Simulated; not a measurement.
# SiCo2Mn, PBE: a self-consistent calculation at fixed positions

Program: an electronic-structure code (development build), plane waves with its own PAW datasets. The cell matches entry 1539797 of the Crystallography Open Database, at 0.973 times its volume per atom.

## Input

Lengths are in Å, energies in eV and positions fractional. Keys for the starting density, mixing and convergence are left out.

```yaml
crystal:
  lattice:
    - [0.0, 2.784584, 2.784584]
    - [2.784584, 0.0, 2.784584]
    - [2.784584, 2.784584, 0.0]
  atoms:
    - { symbol: Si, position: [0.5, 0.5, 0.5] }
    - { symbol: Co, position: [0.25, 0.25, 0.25] }
    - { symbol: Co, position: [0.75, 0.75, 0.75] }
    - { symbol: Mn, position: [0.0, 0.0, 0.0] }
kpoints:
  mp_grid: { grid: [6, 6, 6], shift: [0.0, 0.0, 0.0] }
magnetization:
  spin_polarized: false
scf:
  occupations: { method: fermi_dirac }
  lower_state_search: "off"
hamiltonian:
  pseudopotentials: { kind: paw }
  xc: pbe
basis:
  ecutwfc: 420
```

## Result

- Free energy: -14787.3751 eV per cell, -3696.8438 eV per atom (its zero depends on the PAW datasets)
- Energy extrapolated to zero smearing: -14787.1889 eV per cell
- Valence electrons: 53
- k-points at the start of the run: 16
- Spin: not polarised

Electrons near each atom are the smooth valence density's integral over a sphere (radii in Å: Si 1.40, Co 1.39, Mn 1.40). The spheres may overlap, only waves up to 11 Å⁻¹ are summed, and the values aren't ionic charges.

| Atom | Electrons |
|---|---|
| Si 1 | 3.87 |
| Co 2 | 17.21 |
| Co 3 | 17.21 |
| Mn 4 | 15.02 |

Long-wave Fourier components of the smooth valence density, as its integral over the cell times exp(-iG·r), in electrons:

| h k l | d, Å | Re | Im |
|---|---|---|---|
| 0 0 1 | 3.215 | 9.57 | 0.00 |
| 0 1 0 | 3.215 | 9.57 | 0.00 |
| 1 0 0 | 3.215 | 9.57 | 0.00 |
| 1 1 1 | 3.215 | 9.57 | 0.00 |
| 0 1 1 | 2.785 | -13.5 | 0.00 |
| 1 0 1 | 2.785 | -13.5 | 0.00 |
| 1 1 0 | 2.785 | -13.5 | 0.00 |
| 1 2 1 | 1.969 | 26.1 | 0.00 |
| 2 1 1 | 1.969 | 26.1 | 0.00 |
| 0 1 -1 | 1.969 | 26.1 | 0.00 |
| 1 0 -1 | 1.969 | 26.1 | 0.00 |
| 1 1 2 | 1.969 | 26.1 | 0.00 |
| 1 -1 0 | 1.969 | 26.1 | 0.00 |
| 1 1 -1 | 1.679 | 6.25 | 0.00 |

This state isn't known to be the ground state.
